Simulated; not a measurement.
# Zn3Sb2, r2SCAN: a self-consistent calculation at fixed positions

Program: an electronic-structure code (development build), plane waves with its own PAW datasets. The cell is a known structure type with other elements put in, at an estimated volume, with no exact symmetry. It was generated, and needn't be a real material.

## Input

Lengths are in Å, energies in eV and positions fractional. Keys for the starting density, mixing and convergence are left out.

```yaml
crystal:
  lattice:
    - [4.63126134, -0.00078072, 0.00027002]
    - [-2.31630622, 4.01124076, 0.00046317]
    - [0.00042677, 0.0010922, 7.32182539]
  atoms:
    - { symbol: Zn, position: [0.3584, 0.705732, 0.639313] }
    - { symbol: Zn, position: [0.674737, 0.331917, 0.384994] }
    - { symbol: Sb, position: [0.298778, 0.662198, 0.223845] }
    - { symbol: Sb, position: [0.664942, 0.34961, 0.765433] }
    - { symbol: Zn, position: [0.994957, 0.012113, 0.016844] }
kpoints:
  mp_grid: { grid: [5, 5, 3], shift: [0.0, 0.0, 0.5] }
magnetization:
  spin_polarized: false
scf:
  occupations: { method: fermi_dirac }
  lower_state_search: "off"
hamiltonian:
  pseudopotentials: { kind: paw }
  xc: r2scan
basis:
  ecutwfc: 500
```

## Result

- Free energy: -22974.2954 eV per cell, -4594.8591 eV per atom (its zero depends on the PAW datasets)
- Energy extrapolated to zero smearing: -22974.2597 eV per cell
- Valence electrons: 66
- k-points at the start of the run: 38
- Spin: not polarised

Electrons near each atom are the smooth valence density's integral over a sphere (radii in Å: Zn 1.40, Sb 1.40). The spheres may overlap, only waves up to 11 Å⁻¹ are summed, and the values aren't ionic charges.

| Atom | Electrons |
|---|---|
| Zn 1 | 10.98 |
| Zn 2 | 10.99 |
| Sb 3 | 13.03 |
| Sb 4 | 13.06 |
| Zn 5 | 10.81 |

Long-wave Fourier components of the smooth valence density, as its integral over the cell times exp(-iG·r), in electrons:

| h k l | d, Å | Re | Im |
|---|---|---|---|
| 0 0 1 | 7.322 | -0.90 | 0.13 |
| 1 -1 0 | 4.011 | -12.8 | -0.88 |
| 0 1 0 | 4.011 | -9.89 | 0.58 |
| 1 0 0 | 4.010 | -9.66 | 0.38 |
| 0 0 2 | 3.661 | -11.3 | -3.25 |
| 0 1 1 | 3.518 | 17.0 | -0.32 |
| 1 -1 -1 | 3.518 | 8.65 | 1.42 |
| 1 -1 1 | 3.518 | 20.6 | 3.07 |
| 1 0 1 | 3.518 | 7.61 | -6.75 |
| 0 1 -1 | 3.517 | 8.06 | 0.84 |
| 1 0 -1 | 3.517 | 22.0 | 2.74 |
| 0 1 2 | 2.704 | 33.9 | -5.88 |
| 1 -1 -2 | 2.704 | -0.37 | 0.76 |
| 1 0 2 | 2.704 | -2.30 | 2.36 |

This state isn't known to be the ground state.
